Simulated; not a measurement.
# Fe4C4O12, PBE +U: a self-consistent calculation at fixed positions

Program: an electronic-structure code (development build), plane waves with its own PAW datasets. The cell matches entry 9014944 of the Crystallography Open Database, at 1.009 times its volume per atom.

## Input

Lengths are in Å, energies in eV and positions fractional. Keys for the starting density, mixing and convergence are left out.

```yaml
crystal:
  lattice:
    - [4.5274343, 2.6139163, 8.91980782]
    - [-2.26371715, 1.30695815, 4.45990391]
    - [0.0, -2.6139163, 4.45990391]
  atoms:
    - { symbol: Fe, position: [0.0, 0.0, 0.0], spin: 4.0 }
    - { symbol: Fe, position: [0.5, 0.0, 0.0], spin: 4.0 }
    - { symbol: Fe, position: [0.25, 0.5, 0.5], spin: -4.0 }
    - { symbol: Fe, position: [0.75, 0.5, 0.5], spin: -4.0 }
    - { symbol: C, position: [0.125, 0.25, 0.25] }
    - { symbol: C, position: [0.625, 0.25, 0.25] }
    - { symbol: C, position: [0.375, 0.75, 0.75] }
    - { symbol: C, position: [0.875, 0.75, 0.75] }
    - { symbol: O, position: [0.264, 0.972, 0.25] }
    - { symbol: O, position: [0.764, 0.972, 0.25] }
    - { symbol: O, position: [0.125, 0.528, 0.972] }
    - { symbol: O, position: [0.625, 0.528, 0.972] }
    - { symbol: O, position: [0.486, 0.25, 0.528] }
    - { symbol: O, position: [0.986, 0.25, 0.528] }
    - { symbol: O, position: [0.236, 0.028, 0.75] }
    - { symbol: O, position: [0.736, 0.028, 0.75] }
    - { symbol: O, position: [0.375, 0.472, 0.028] }
    - { symbol: O, position: [0.875, 0.472, 0.028] }
    - { symbol: O, position: [0.014, 0.75, 0.472] }
    - { symbol: O, position: [0.514, 0.75, 0.472] }
kpoints:
  mp_grid: { grid: [3, 5, 5], shift: [0.0, 0.0, 0.0] }
magnetization:
  spin_polarized: true
scf:
  occupations: { method: cold, width: 0.0601 }
hamiltonian:
  pseudopotentials: { kind: paw }
  xc: pbe
  hubbard:
    projectors: all-electron-ortho-atomic
    sites: [{ species: Fe, l: d, u_eff: 4.85 }]
basis:
  ecutwfc: 420
```

## Result

- Free energy: -25720.4080 eV per cell, -1286.0204 eV per atom (its zero depends on the PAW datasets)
- Energy extrapolated to zero smearing: -25720.4080 eV per cell
- Valence electrons: 152
- k-points at the start of the run: 38
- Spin: collinear
- Total spin moment of the cell: about 0.0 μB

Electrons near each atom are the smooth valence density's integral over a sphere (radii in Å: Fe 1.40, C 1.06, O 0.95). The spheres may overlap, only waves up to 11 Å⁻¹ are summed, and the values aren't ionic charges. The spin moments are the program's own, from other spheres that don't overlap.

| Atom | Electrons | Spin moment, μB |
|---|---|---|
| Fe 1 | 16.14 | 3.33 |
| Fe 2 | 16.14 | 3.33 |
| Fe 3 | 16.14 | -3.33 |
| Fe 4 | 16.14 | -3.33 |
| C 5 | 6.34 | 0.00 |
| C 6 | 6.34 | 0.00 |
| C 7 | 6.34 | 0.00 |
| C 8 | 6.34 | 0.00 |
| O 9 | 6.12 | 0.00 |
| O 10 | 6.12 | 0.00 |
| O 11 | 6.12 | 0.00 |
| O 12 | 6.12 | 0.00 |
| O 13 | 6.12 | 0.00 |
| O 14 | 6.12 | 0.00 |
| O 15 | 6.12 | 0.00 |
| O 16 | 6.12 | 0.00 |
| O 17 | 6.12 | 0.00 |
| O 18 | 6.12 | 0.00 |
| O 19 | 6.12 | 0.00 |
| O 20 | 6.12 | 0.00 |

Long-wave Fourier components of the smooth valence density, as its integral over the cell times exp(-iG·r), in electrons:

| h k l | d, Å | Re | Im |
|---|---|---|---|
| 0 0 1 | 3.763 | -0.07 | 0.00 |
| 0 1 0 | 3.763 | 0.07 | 0.00 |
| 2 1 0 | 3.383 | 26.7 | 0.00 |
| 0 1 1 | 3.383 | 26.5 | 0.00 |
| 2 0 1 | 3.383 | 26.7 | 0.00 |
| 2 1 2 | 2.545 | 58.1 | 0.00 |
| 2 2 1 | 2.545 | 58.1 | 0.00 |
| 4 1 1 | 2.545 | 58.1 | 0.00 |
| 2 0 -1 | 2.264 | 24.6 | 0.00 |
| 0 1 -1 | 2.264 | 24.8 | 0.00 |
| 2 -1 0 | 2.264 | 24.6 | 0.00 |
| 4 2 2 | 2.230 | -10.0 | 0.00 |
| 4 2 1 | 2.210 | 0.40 | 0.00 |
| 4 1 2 | 2.210 | -0.40 | 0.00 |

This state isn't known to be the ground state.
